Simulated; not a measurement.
# Sn2Zr2F12, r2SCAN: a self-consistent calculation at fixed positions

Program: an electronic-structure code (development build), plane waves with its own PAW datasets. The cell is strained, with displaced atoms. It was generated, and needn't be a real material.

## Input

Lengths are in Å, energies in eV and positions fractional. Keys for the starting density, mixing and convergence are left out.

```yaml
crystal:
  lattice:
    - [6.60209, -0.003319, 0.000249]
    - [-0.002635, 5.239159, 0.000936]
    - [-2.86639, 0.002577, 6.371342]
  atoms:
    - { symbol: Sn, position: [0.75445, 0.024439, 0.247693] }
    - { symbol: Sn, position: [0.255315, 0.979247, 0.751037] }
    - { symbol: Zr, position: [0.760732, 0.480983, 0.75202] }
    - { symbol: Zr, position: [0.249552, 0.531879, 0.251757] }
    - { symbol: F, position: [0.67538, 0.196304, 0.907397] }
    - { symbol: F, position: [0.813125, 0.207256, 0.577846] }
    - { symbol: F, position: [0.325568, 0.796674, 0.077369] }
    - { symbol: F, position: [0.166052, 0.790874, 0.416741] }
    - { symbol: F, position: [0.913026, 0.671094, 0.029665] }
    - { symbol: F, position: [0.583945, 0.688348, 0.469468] }
    - { symbol: F, position: [0.091011, 0.311342, 0.967851] }
    - { symbol: F, position: [0.413137, 0.319811, 0.534642] }
    - { symbol: F, position: [0.518592, 0.688019, 0.816252] }
    - { symbol: F, position: [0.995622, 0.681187, 0.69033] }
    - { symbol: F, position: [0.489296, 0.313793, 0.195872] }
    - { symbol: F, position: [0.004275, 0.31355, 0.307927] }
kpoints:
  mp_grid: { grid: [3, 4, 3], shift: [0.0, 0.0, 0.0] }
magnetization:
  spin_polarized: false
scf:
  occupations: { method: fermi_dirac }
  lower_state_search: "off"
hamiltonian:
  pseudopotentials: { kind: paw }
  xc: r2scan
basis:
  ecutwfc: 500
```

## Result

- Free energy: -30204.3353 eV per cell, -1887.7710 eV per atom (its zero depends on the PAW datasets)
- Energy extrapolated to zero smearing: -30204.3353 eV per cell
- Valence electrons: 136
- k-points at the start of the run: 19
- Spin: not polarised

Electrons near each atom are the smooth valence density's integral over a sphere (radii in Å: Sn 1.40, Zr 1.40, F 0.96). The spheres may overlap, only waves up to 11 Å⁻¹ are summed, and the values aren't ionic charges.

| Atom | Electrons |
|---|---|
| Sn 1 | 11.94 |
| Sn 2 | 11.92 |
| Zr 3 | 10.21 |
| Zr 4 | 10.10 |
| F 5 | 6.76 |
| F 6 | 6.77 |
| F 7 | 6.77 |
| F 8 | 6.78 |
| F 9 | 6.80 |
| F 10 | 6.77 |
| F 11 | 6.77 |
| F 12 | 6.76 |
| F 13 | 6.76 |
| F 14 | 6.77 |
| F 15 | 6.76 |
| F 16 | 6.77 |

Long-wave Fourier components of the smooth valence density, as its integral over the cell times exp(-iG·r), in electrons:

| h k l | d, Å | Re | Im |
|---|---|---|---|
| 0 0 1 | 6.371 | 0.19 | 0.43 |
| 1 0 0 | 6.021 | 0.31 | 0.50 |
| 1 0 -1 | 5.695 | 8.02 | 0.38 |
| 0 1 0 | 5.239 | -9.12 | 0.27 |
| 0 1 1 | 4.047 | -4.73 | 0.49 |
| 0 1 -1 | 4.046 | 5.54 | 0.25 |
| 1 -1 0 | 3.954 | -14.2 | 0.02 |
| 1 1 0 | 3.951 | 11.5 | 0.16 |
| 1 -1 -1 | 3.858 | -36.6 | 1.12 |
| 1 1 -1 | 3.854 | -37.7 | 0.40 |
| 1 0 1 | 3.686 | -2.63 | -0.91 |
| 1 0 -2 | 3.464 | -0.01 | -0.72 |
| 2 0 -1 | 3.293 | -1.05 | 1.50 |
| 0 0 2 | 3.186 | -13.3 | 1.30 |

This state isn't known to be the ground state.
